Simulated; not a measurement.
# Co4P4S4, LDA: a self-consistent calculation at fixed positions

Program: an electronic-structure code (development build), plane waves with its own PAW datasets. The cell is a known structure type with other elements put in, then strained and with its atoms displaced. It was generated, and needn't be a real material.

## Input

Lengths are in Å, energies in eV and positions fractional. Keys for the starting density, mixing and convergence are left out.

```yaml
crystal:
  lattice:
    - [5.409819, 0.021642, -0.037391]
    - [0.021642, 5.36977, 0.022509]
    - [-0.037391, 0.022509, 5.34962]
  atoms:
    - { symbol: Co, position: [0.007482, 0.997628, 0.003878] }
    - { symbol: Co, position: [0.504615, 0.00425, 0.514386] }
    - { symbol: Co, position: [0.500422, 0.495531, 0.002651] }
    - { symbol: Co, position: [0.998077, 0.504062, 0.505892] }
    - { symbol: P, position: [0.606017, 0.609368, 0.615614] }
    - { symbol: P, position: [0.885462, 0.392859, 0.107292] }
    - { symbol: P, position: [0.109416, 0.881112, 0.382655] }
    - { symbol: P, position: [0.387535, 0.111105, 0.893403] }
    - { symbol: S, position: [0.385031, 0.387431, 0.394401] }
    - { symbol: S, position: [0.116426, 0.604955, 0.895358] }
    - { symbol: S, position: [0.896873, 0.109735, 0.610214] }
    - { symbol: S, position: [0.620571, 0.886381, 0.108616] }
kpoints:
  mp_grid: { grid: [4, 4, 4], shift: [0.0, 0.5, 0.0] }
magnetization:
  spin_polarized: false
scf:
  occupations: { method: fermi_dirac }
  lower_state_search: "off"
hamiltonian:
  pseudopotentials: { kind: paw }
  xc: lda
basis:
  ecutwfc: 420
```

## Result

- Free energy: -26641.6875 eV per cell, -2220.1406 eV per atom (its zero depends on the PAW datasets)
- Energy extrapolated to zero smearing: -26641.6859 eV per cell
- Valence electrons: 112
- k-points at the start of the run: 32
- Spin: not polarised

Electrons near each atom are the smooth valence density's integral over a sphere (radii in Å: Co 1.39, P 1.39, S 1.32). The spheres may overlap, only waves up to 11 Å⁻¹ are summed, and the values aren't ionic charges.

| Atom | Electrons |
|---|---|
| Co 1 | 17.59 |
| Co 2 | 17.46 |
| Co 3 | 17.61 |
| Co 4 | 17.53 |
| P 5 | 4.98 |
| P 6 | 4.98 |
| P 7 | 4.99 |
| P 8 | 5.02 |
| S 9 | 5.68 |
| S 10 | 5.72 |
| S 11 | 5.66 |
| S 12 | 5.63 |

Long-wave Fourier components of the smooth valence density, as its integral over the cell times exp(-iG·r), in electrons:

| h k l | d, Å | Re | Im |
|---|---|---|---|
| 1 0 0 | 5.409 | 0.20 | -0.24 |
| 0 1 0 | 5.370 | -0.28 | -0.14 |
| 0 0 1 | 5.349 | 0.37 | 1.30 |
| 1 0 -1 | 3.830 | -0.10 | -1.48 |
| 1 1 0 | 3.826 | -0.03 | 2.79 |
| 0 1 1 | 3.806 | 0.28 | 2.18 |
| 1 -1 0 | 3.795 | 0.37 | 0.14 |
| 1 0 1 | 3.777 | -0.01 | -0.42 |
| 0 1 -1 | 3.774 | -0.28 | 1.10 |
| 1 -1 -1 | 3.119 | 43.4 | 2.18 |
| 1 1 -1 | 3.118 | 42.9 | 0.22 |
| 1 1 1 | 3.107 | 43.3 | -2.15 |
| 1 -1 1 | 3.073 | 42.7 | -3.60 |
| 2 0 0 | 2.705 | 49.9 | -1.66 |

This state isn't known to be the ground state.
